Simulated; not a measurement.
# Pt2Si2Yb, PBE: a self-consistent calculation at fixed positions

Program: an electronic-structure code (development build), plane waves with its own PAW datasets. The cell is a known structure type with other elements put in, then strained and with its atoms displaced. It was generated, and needn't be a real material.

## Input

Lengths are in Å, energies in eV and positions fractional. Keys for the starting density, mixing and convergence are left out.

```yaml
crystal:
  lattice:
    - [0.015837, 4.109709, -0.074805]
    - [4.082765, 0.015837, 0.013622]
    - [2.032688, 2.154006, -5.044652]
  atoms:
    - { symbol: Pt, position: [0.723925, 0.223546, 0.523377] }
    - { symbol: Pt, position: [0.259459, 0.760932, 0.505192] }
    - { symbol: Si, position: [0.352647, 0.362534, 0.257076] }
    - { symbol: Si, position: [0.617948, 0.613478, 0.759014] }
    - { symbol: Yb, position: [0.986943, 0.997213, 0.010834] }
kpoints:
  mp_grid: { grid: [5, 5, 4], shift: [0.0, 0.0, 0.5] }
magnetization:
  spin_polarized: true
scf:
  occupations: { method: cold, width: 0.0265 }
hamiltonian:
  pseudopotentials: { kind: paw }
  xc: pbe
basis:
  ecutwfc: 420
```

## Result

- Free energy: -40117.0127 eV per cell, -8023.4025 eV per atom (its zero depends on the PAW datasets)
- Energy extrapolated to zero smearing: -40117.0127 eV per cell
- Valence electrons: 68
- k-points at the start of the run: 50
- Spin: collinear, with every site's spin moment under 0.01 μB

Electrons near each atom are the smooth valence density's integral over a sphere (radii in Å: Pt 1.40, Si 1.40, Yb 1.40). The spheres may overlap, only waves up to 11 Å⁻¹ are summed, and the values aren't ionic charges.

| Atom | Electrons |
|---|---|
| Pt 1 | 17.36 |
| Pt 2 | 17.35 |
| Si 3 | 3.90 |
| Si 4 | 3.99 |
| Yb 5 | 22.06 |

Long-wave Fourier components of the smooth valence density, as its integral over the cell times exp(-iG·r), in electrons:

| h k l | d, Å | Re | Im |
|---|---|---|---|
| 0 0 1 | 5.011 | -9.05 | 1.27 |
| 1 0 1 | 3.850 | 17.3 | 0.09 |
| 0 1 0 | 3.790 | 19.0 | 0.27 |
| 0 1 1 | 3.772 | 14.3 | -0.94 |
| 1 0 0 | 3.753 | 13.1 | 1.14 |
| 1 1 1 | 2.907 | -2.77 | 0.53 |
| 1 -1 0 | 2.884 | -3.06 | 1.00 |
| 1 0 2 | 2.639 | 16.1 | -0.83 |
| 0 1 -1 | 2.594 | 12.5 | 0.94 |
| 0 1 2 | 2.577 | 15.6 | -1.78 |
| 1 0 -1 | 2.547 | 18.4 | 2.76 |
| 1 1 2 | 2.538 | 32.7 | -1.96 |
| 1 -1 1 | 2.533 | 32.7 | -1.61 |
| 0 0 2 | 2.506 | 30.7 | -5.02 |

This state isn't known to be the ground state.
